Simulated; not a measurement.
# LuNiO2, r2SCAN +U: a self-consistent calculation at fixed positions

Program: an electronic-structure code (development build), plane waves with its own PAW datasets. The cell is a known structure type with other elements put in, then strained and with its atoms displaced. It was generated, and needn't be a real material.

## Input

Lengths are in Å, energies in eV and positions fractional. Keys for the starting density, mixing and convergence are left out.

```yaml
crystal:
  lattice:
    - [1.439318, 2.517065, -0.015052]
    - [-1.513827, 2.560082, 0.011778]
    - [-0.019798, -1.695527, 5.09799]
  atoms:
    - { symbol: Lu, position: [0.503594, 0.549149, 0.536003] }
    - { symbol: Ni, position: [0.033357, 0.979011, 0.005483], spin: 2.0 }
    - { symbol: O, position: [0.275227, 0.31157, 0.794086] }
    - { symbol: O, position: [0.74498, 0.726976, 0.186533] }
kpoints:
  mp_grid: { grid: [7, 7, 4], shift: [0.0, 0.0, 0.0] }
magnetization:
  spin_polarized: true
scf:
  occupations: { method: fermi_dirac }
hamiltonian:
  pseudopotentials: { kind: paw }
  xc: r2scan
  hubbard:
    projectors: all-electron-ortho-atomic
    sites: [{ species: Ni, l: d, u_eff: 5.69 }]
basis:
  ecutwfc: 500
```

## Result

- Free energy: -21725.9631 eV per cell, -5431.4908 eV per atom (its zero depends on the PAW datasets)
- Energy extrapolated to zero smearing: -21725.9520 eV per cell
- Valence electrons: 55
- k-points at the start of the run: 99
- Spin: collinear
- Total spin moment of the cell: about 2.7 μB

Electrons near each atom are the smooth valence density's integral over a sphere (radii in Å: Lu 1.40, Ni 1.38, O 0.95). The spheres may overlap, only waves up to 11 Å⁻¹ are summed, and the values aren't ionic charges. The spin moments are the program's own, from other spheres that don't overlap.

| Atom | Electrons | Spin moment, μB |
|---|---|---|
| Lu 1 | 23.59 | 0.15 |
| Ni 2 | 18.47 | 1.68 |
| O 3 | 5.96 | 0.16 |
| O 4 | 5.86 | 0.14 |

Eigenvalues of the Hubbard occupation matrices (spin up; spin down):

- Ni 2 3d: 0.99 0.99 0.99 1.00 1.00; 0.14 0.15 0.99 0.99 0.99

Long-wave Fourier components of the smooth valence density, as its integral over the cell times exp(-iG·r), in electrons:

| h k l | d, Å | Re | Im |
|---|---|---|---|
| 0 0 1 | 5.096 | -1.36 | 4.48 |
| 0 1 0 | 2.555 | -4.59 | 6.65 |
| 0 0 2 | 2.548 | 20.2 | -8.49 |
| 1 1 -1 | 2.504 | -2.78 | 1.00 |
| 1 0 0 | 2.480 | -3.97 | -2.12 |
| 0 1 -1 | 2.438 | 19.3 | 2.13 |
| 1 1 0 | 2.407 | 19.0 | -4.41 |
| 1 0 -1 | 2.405 | 19.0 | 1.79 |
| 0 1 1 | 2.156 | 28.3 | -6.17 |
| 1 1 -2 | 2.116 | 30.2 | -0.39 |
| 1 0 1 | 2.088 | 29.2 | -5.88 |
| 1 0 -2 | 1.960 | -4.16 | -5.91 |
| 0 1 -2 | 1.960 | -4.32 | 0.95 |
| 1 1 1 | 1.951 | -3.97 | 5.75 |

This state isn't known to be the ground state.
